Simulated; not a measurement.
# Na2As4Pb2K4, PBE with spin-orbit coupling: a self-consistent calculation at fixed positions

Program: an electronic-structure code (development build), plane waves with its own PAW datasets. The cell is a known structure type with other elements put in, then strained and with its atoms displaced. It was generated, and needn't be a real material.

## Input

Lengths are in Å, energies in eV and positions fractional. Keys for the starting density, mixing and convergence are left out.

```yaml
crystal:
  lattice:
    - [0.003529, -0.000298, 6.829977]
    - [6.812954, -0.007351, 0.003523]
    - [3.396413, 7.693381, -3.413562]
  atoms:
    - { symbol: Na, position: [0.261857, 0.992945, 0.986423] }
    - { symbol: Na, position: [0.760319, 0.017682, 0.997445] }
    - { symbol: As, position: [0.606007, 0.622699, 0.191633] }
    - { symbol: As, position: [0.416877, 0.381179, 0.790647] }
    - { symbol: As, position: [0.901209, 0.826061, 0.803101] }
    - { symbol: As, position: [0.123711, 0.161205, 0.207072] }
    - { symbol: Pb, position: [0.753974, 0.473084, 0.021774] }
    - { symbol: Pb, position: [0.242009, 0.509877, 0.985803] }
    - { symbol: K, position: [0.834047, 0.439615, 0.642789] }
    - { symbol: K, position: [0.173648, 0.561805, 0.356786] }
    - { symbol: K, position: [0.662123, 0.058884, 0.334215] }
    - { symbol: K, position: [0.324101, 0.939688, 0.659089] }
kpoints:
  mp_grid: { grid: [3, 3, 3], shift: [0.0, 0.0, 0.0] }
magnetization:
  noncollinear: true
  spin_orbit: true
scf:
  occupations: { method: fermi_dirac }
hamiltonian:
  pseudopotentials: { kind: paw_fr }
  xc: pbe
basis:
  ecutwfc: 420
```

## Result

- Free energy: -52442.8731 eV per cell, -4370.2394 eV per atom (its zero depends on the PAW datasets)
- Energy extrapolated to zero smearing: -52442.8147 eV per cell
- Valence electrons: 142
- k-points at the start of the run: 14
- Spin: spinor wavefunctions, with every site's spin moment under 0.01 μB

Electrons near each atom are the smooth valence density's integral over a sphere (radii in Å: Na 1.40, As 1.40, Pb 1.40, K 1.40). The spheres may overlap, only waves up to 11 Å⁻¹ are summed, and the values aren't ionic charges.

| Atom | Electrons |
|---|---|
| Na 1 | 8.36 |
| Na 2 | 8.36 |
| As 3 | 14.07 |
| As 4 | 14.02 |
| As 5 | 14.00 |
| As 6 | 13.98 |
| Pb 7 | 12.18 |
| Pb 8 | 12.16 |
| K 9 | 7.84 |
| K 10 | 7.84 |
| K 11 | 7.84 |
| K 12 | 7.84 |

Long-wave Fourier components of the smooth valence density, as its integral over the cell times exp(-iG·r), in electrons:

| h k l | d, Å | Re | Im |
|---|---|---|---|
| 0 0 1 | 7.697 | 40.4 | 0.31 |
| 1 0 -1 | 6.243 | -2.30 | 1.39 |
| 1 0 0 | 6.243 | -0.97 | -0.50 |
| 0 1 0 | 6.235 | -13.4 | -0.89 |
| 0 1 1 | 6.225 | -13.1 | -0.41 |
| 1 1 0 | 4.826 | 0.22 | -0.31 |
| 1 -1 -1 | 4.821 | -2.30 | -0.16 |
| 0 1 -1 | 4.103 | -0.07 | 0.42 |
| 1 0 -2 | 4.103 | -2.41 | -1.12 |
| 1 0 1 | 4.102 | 0.98 | 1.94 |
| 0 1 2 | 4.095 | -5.50 | 3.70 |
| 1 1 -1 | 4.092 | 30.6 | -3.19 |
| 1 -1 0 | 4.088 | 22.5 | -4.13 |
| 1 1 1 | 4.086 | -21.5 | 2.65 |

This state isn't known to be the ground state.
